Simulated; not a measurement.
# Zr2Mo4, HSE06: a self-consistent calculation at fixed positions

Program: an electronic-structure code (development build), plane waves with its own PAW datasets. The cell is strained, with displaced atoms. It was generated, and needn't be a real material.

## Input

Lengths are in Å, energies in eV and positions fractional. Keys for the starting density, mixing and convergence are left out.

```yaml
crystal:
  lattice:
    - [0.003093, 3.758866, 3.754159]
    - [3.761114, -0.000958, 3.75821]
    - [3.757622, 3.759426, 0.002533]
  atoms:
    - { symbol: Zr, position: [0.997924, 0.99705, 0.002889] }
    - { symbol: Zr, position: [0.250343, 0.248644, 0.251394] }
    - { symbol: Mo, position: [0.620494, 0.636468, 0.630275], spin: 2.0 }
    - { symbol: Mo, position: [0.116978, 0.630474, 0.630249], spin: 2.0 }
    - { symbol: Mo, position: [0.624068, 0.627559, 0.134989], spin: 2.0 }
    - { symbol: Mo, position: [0.621872, 0.121601, 0.628033], spin: 2.0 }
kpoints:
  mp_grid: { grid: [3, 3, 3], shift: [0, 0, 0] }
magnetization:
  spin_polarized: true
scf:
  occupations: { method: fermi_dirac, width: 0.0767 }
hamiltonian:
  pseudopotentials: { kind: paw }
  xc: hse06
basis:
  ecutwfc: 420
```

## Result

The hybrid ran on the mesh above. Its free energy and density were then corrected to a 4×4×4 mesh, by adding the change that a PBE run showed between the two meshes.

- Free energy: -28204.4521 eV per cell, -4700.7420 eV per atom (its zero depends on the PAW datasets)
- Valence electrons: 80
- k-points at the start of the run: 14
- Spin: collinear
- Total spin moment of the cell: about 0.4 μB

Electrons near each atom are the smooth valence density's integral over a sphere (radii in Å: Zr 1.40, Mo 1.40). The spheres may overlap, only waves up to 11 Å⁻¹ are summed, and the values aren't ionic charges. The spin moments are the program's own, from other spheres that don't overlap.

| Atom | Electrons | Spin moment, μB |
|---|---|---|
| Zr 1 | 9.98 | -0.01 |
| Zr 2 | 9.98 | 0.00 |
| Mo 3 | 12.93 | 0.05 |
| Mo 4 | 12.92 | 0.06 |
| Mo 5 | 12.92 | 0.06 |
| Mo 6 | 12.93 | 0.06 |

Long-wave Fourier components of the smooth valence density, as its integral over the cell times exp(-iG·r), in electrons:

| h k l | d, Å | Re | Im |
|---|---|---|---|
| 0 1 0 | 4.342 | -5.21 | 7.56 |
| 1 1 1 | 4.340 | -6.28 | -6.31 |
| 0 0 1 | 4.337 | -6.28 | 6.38 |
| 1 0 0 | 4.336 | -6.41 | 6.45 |
| 1 0 1 | 3.760 | 0.34 | 0.02 |
| 0 1 1 | 3.758 | -0.91 | 0.05 |
| 1 1 0 | 3.755 | -1.06 | 0.19 |
| 1 2 1 | 2.659 | 10.1 | -0.05 |
| 1 -1 0 | 2.658 | 10.0 | 0.19 |
| 1 1 2 | 2.658 | 10.1 | 1.25 |
| 0 1 -1 | 2.657 | 10.0 | -0.60 |
| 2 1 1 | 2.656 | 10.0 | 0.05 |
| 1 0 -1 | 2.654 | 10.0 | -0.17 |
| 1 -1 1 | 2.268 | 11.1 | -11.8 |

This state isn't known to be the ground state.
